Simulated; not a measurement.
# O4SeFe, PBE: a self-consistent calculation at fixed positions

Program: an electronic-structure code (development build), plane waves with its own PAW datasets. The system is an isolated atom, molecule or cluster in a periodic box.

## Input

Lengths are in Å, energies in eV and positions fractional. Keys for the starting density, mixing and convergence are left out.

```yaml
crystal:
  lattice:
    - [16.149026, 0.0, 0.0]
    - [0.0, 16.149026, 0.0]
    - [0.0, 0.0, 16.149026]
  atoms:
    - { symbol: O, position: [0.5, 0.5, 0.5] }
    - { symbol: Se, position: [0.441244757, 0.5, 0.424419325] }
    - { symbol: O, position: [0.482774194, 0.5, 0.340519377] }
    - { symbol: O, position: [0.384689692, 0.422008932, 0.432500067] }
    - { symbol: O, position: [0.384689692, 0.577991068, 0.432500067] }
    - { symbol: Fe, position: [0.612702698, 0.5, 0.51820364], spin: 4 }
kpoints:
  mp_grid: { grid: [1, 1, 1], shift: [0.0, 0.0, 0.0] }
magnetization:
  spin_polarized: true
scf:
  occupations: { method: cold, width: 0.0135 }
hamiltonian:
  pseudopotentials: { kind: paw }
  xc: pbe
basis:
  ecutwfc: 420
```

## Result

- Free energy: -12205.9083 eV per cell, -2034.3181 eV per atom (its zero depends on the PAW datasets)
- Energy extrapolated to zero smearing: -12205.9070 eV per cell
- Valence electrons: 56
- k-points at the start of the run: 1
- Spin: collinear
- Total spin moment of the cell: about 4.0 μB

Electrons near each atom are the smooth valence density's integral over a sphere (radii in Å: O 0.95, Se 1.40, Fe 1.40). The spheres may overlap, only waves up to 11 Å⁻¹ are summed, and the values aren't ionic charges. The spin moments are the program's own, from other spheres that don't overlap.

| Atom | Electrons | Spin moment, μB |
|---|---|---|
| O 1 | 5.99 | 0.07 |
| Se 2 | 20.15 | 0.00 |
| O 3 | 5.92 | 0.12 |
| O 4 | 5.81 | 0.20 |
| O 5 | 5.81 | 0.20 |
| Fe 6 | 15.10 | 2.68 |

Long-wave Fourier components of the smooth valence density, as its integral over the cell times exp(-iG·r), in electrons:

| h k l | d, Å | Re | Im |
|---|---|---|---|
| 0 0 1 | 16.149 | -49.4 | -15.6 |
| 0 1 0 | 16.149 | -53.7 | 0.00 |
| 1 0 0 | 16.149 | -47.5 | -4.59 |
| 0 1 1 | 11.419 | 47.4 | 14.8 |
| 0 1 -1 | 11.419 | 47.4 | -14.8 |
| 1 0 1 | 11.419 | 34.1 | 17.0 |
| 1 0 -1 | 11.419 | 49.0 | -11.0 |
| 1 1 0 | 11.419 | 45.7 | 3.53 |
| 1 -1 0 | 11.419 | 45.7 | 3.53 |
| 1 1 1 | 9.324 | -33.0 | -15.4 |
| 1 1 -1 | 9.324 | -46.9 | 11.3 |
| 1 -1 1 | 9.324 | -33.0 | -15.4 |
| 1 -1 -1 | 9.324 | -46.9 | 11.3 |
| 0 0 2 | 8.075 | 34.0 | 22.8 |

This state isn't known to be the ground state.
